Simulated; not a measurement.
# ScO2, B3LYP: a self-consistent calculation at fixed positions

Program: an electronic-structure code (development build), plane waves with its own PAW datasets. The system is an isolated atom, molecule or cluster in a periodic box.

## Input

Lengths are in Å, energies in eV and positions fractional. Keys for the starting density, mixing and convergence are left out.

```yaml
crystal:
  lattice:
    - [12.304459, 0.0, 0.0]
    - [0.0, 9.720945, 0.0]
    - [0.0, 0.0, 11.803004]
  atoms:
    - { symbol: Sc, position: [0.502351504, 0.502152685, 0.502849061], spin: 1.0 }
    - { symbol: O, position: [0.617022721, 0.462943155, 0.608937081] }
    - { symbol: O, position: [0.382977279, 0.537056845, 0.391062919] }
kpoints:
  mp_grid: { grid: [1, 1, 1], shift: [0, 0, 0] }
magnetization:
  spin_polarized: true
scf:
  occupations: { method: fermi_dirac }
hamiltonian:
  pseudopotentials: { kind: paw }
  xc: b3lyp
basis:
  ecutwfc: 420
```

## Result

- Free energy: -3276.8595 eV per cell, -1092.2865 eV per atom (its zero depends on the PAW datasets)
- Energy extrapolated to zero smearing: -3276.8595 eV per cell
- Valence electrons: 23
- k-points at the start of the run: 1
- Spin: collinear
- Total spin moment of the cell: about 1.0 μB

Electrons near each atom are the smooth valence density's integral over a sphere (radii in Å: Sc 1.40, O 0.95). The spheres may overlap, only waves up to 11 Å⁻¹ are summed, and the values aren't ionic charges. The spin moments are the program's own, from other spheres that don't overlap.

| Atom | Electrons | Spin moment, μB |
|---|---|---|
| Sc 1 | 9.63 | -0.07 |
| O 2 | 5.47 | 0.39 |
| O 3 | 5.41 | 0.60 |

Long-wave Fourier components of the smooth valence density, as its integral over the cell times exp(-iG·r), in electrons:

| h k l | d, Å | Re | Im |
|---|---|---|---|
| 1 0 0 | 12.305 | -19.0 | 0.18 |
| 0 0 1 | 11.803 | -19.4 | 0.21 |
| 0 1 0 | 9.721 | -21.7 | 0.10 |
| 1 0 1 | 8.518 | 10.9 | -0.34 |
| 1 0 -1 | 8.518 | 21.7 | 0.02 |
| 1 1 0 | 7.628 | 19.9 | -0.28 |
| 1 -1 0 | 7.628 | 16.1 | -0.07 |
| 0 1 1 | 7.504 | 20.2 | -0.30 |
| 0 1 -1 | 7.504 | 16.5 | 0.09 |
| 1 1 1 | 6.406 | -13.3 | 0.44 |
| 1 1 -1 | 6.406 | -20.7 | 0.08 |
| 1 -1 1 | 6.406 | -7.66 | 0.22 |
| 1 -1 -1 | 6.406 | -20.4 | -0.12 |
| 2 0 0 | 6.152 | 9.84 | -0.30 |

This state isn't known to be the ground state.
